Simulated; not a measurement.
# Ga2H6La2, r2SCAN: a self-consistent calculation at fixed positions

Program: an electronic-structure code (development build), plane waves with its own PAW datasets. The cell is a known structure type with other elements put in, at an estimated volume. It was generated, and needn't be a real material.

## Input

Lengths are in Å, energies in eV and positions fractional. Keys for the starting density, mixing and convergence are left out.

```yaml
crystal:
  lattice:
    - [2.757688, 1.592155, 4.455366]
    - [-2.757688, 1.592155, 4.455366]
    - [0.0, -3.184299, 4.455366]
  atoms:
    - { symbol: Ga, position: [0.0, 0.0, 0.0] }
    - { symbol: Ga, position: [0.5, 0.5, 0.5] }
    - { symbol: H, position: [0.8048, 0.6952, 0.25] }
    - { symbol: H, position: [0.25, 0.8048, 0.6952] }
    - { symbol: H, position: [0.6952, 0.25, 0.8048] }
    - { symbol: H, position: [0.1952, 0.3048, 0.75] }
    - { symbol: H, position: [0.75, 0.1952, 0.3048] }
    - { symbol: H, position: [0.3048, 0.75, 0.1952] }
    - { symbol: La, position: [0.25, 0.25, 0.25] }
    - { symbol: La, position: [0.75, 0.75, 0.75] }
kpoints:
  mp_grid: { grid: [4, 4, 4], shift: [0.0, 0.0, 0.0] }
magnetization:
  spin_polarized: false
scf:
  occupations: { method: fermi_dirac }
  lower_state_search: "off"
hamiltonian:
  pseudopotentials: { kind: paw }
  xc: r2scan
basis:
  ecutwfc: 500
```

## Result

- Free energy: -20206.5320 eV per cell, -2020.6532 eV per atom (its zero depends on the PAW datasets)
- Energy extrapolated to zero smearing: -20206.4492 eV per cell
- Valence electrons: 54
- k-points at the start of the run: 13
- Spin: not polarised

Electrons near each atom are the smooth valence density's integral over a sphere (radii in Å: Ga 1.40, H 0.66, La 1.40). The spheres may overlap, only waves up to 11 Å⁻¹ are summed, and the values aren't ionic charges.

| Atom | Electrons |
|---|---|
| Ga 1 | 12.27 |
| Ga 2 | 12.27 |
| H 3 | 0.63 |
| H 4 | 0.63 |
| H 5 | 0.63 |
| H 6 | 0.63 |
| H 7 | 0.63 |
| H 8 | 0.63 |
| La 9 | 8.24 |
| La 10 | 8.24 |

Long-wave Fourier components of the smooth valence density, as its integral over the cell times exp(-iG·r), in electrons:

| h k l | d, Å | Re | Im |
|---|---|---|---|
| 1 1 0 | 3.886 | 10.5 | 0.00 |
| 0 1 1 | 3.886 | 10.5 | 0.00 |
| 1 0 1 | 3.886 | 10.5 | 0.00 |
| 0 1 -1 | 2.758 | 22.7 | 0.00 |
| 1 0 -1 | 2.758 | 22.7 | 0.00 |
| 1 -1 0 | 2.758 | 22.7 | 0.00 |
| 1 2 1 | 2.738 | 22.9 | 0.00 |
| 2 1 1 | 2.738 | 22.9 | 0.00 |
| 1 1 2 | 2.738 | 22.9 | 0.00 |
| 1 2 0 | 2.345 | 1.51 | 0.00 |
| 2 1 0 | 2.345 | -1.51 | 0.00 |
| 0 1 2 | 2.345 | 1.51 | 0.00 |
| 0 2 1 | 2.345 | -1.51 | 0.00 |
| 1 0 2 | 2.345 | -1.51 | 0.00 |

This state isn't known to be the ground state.
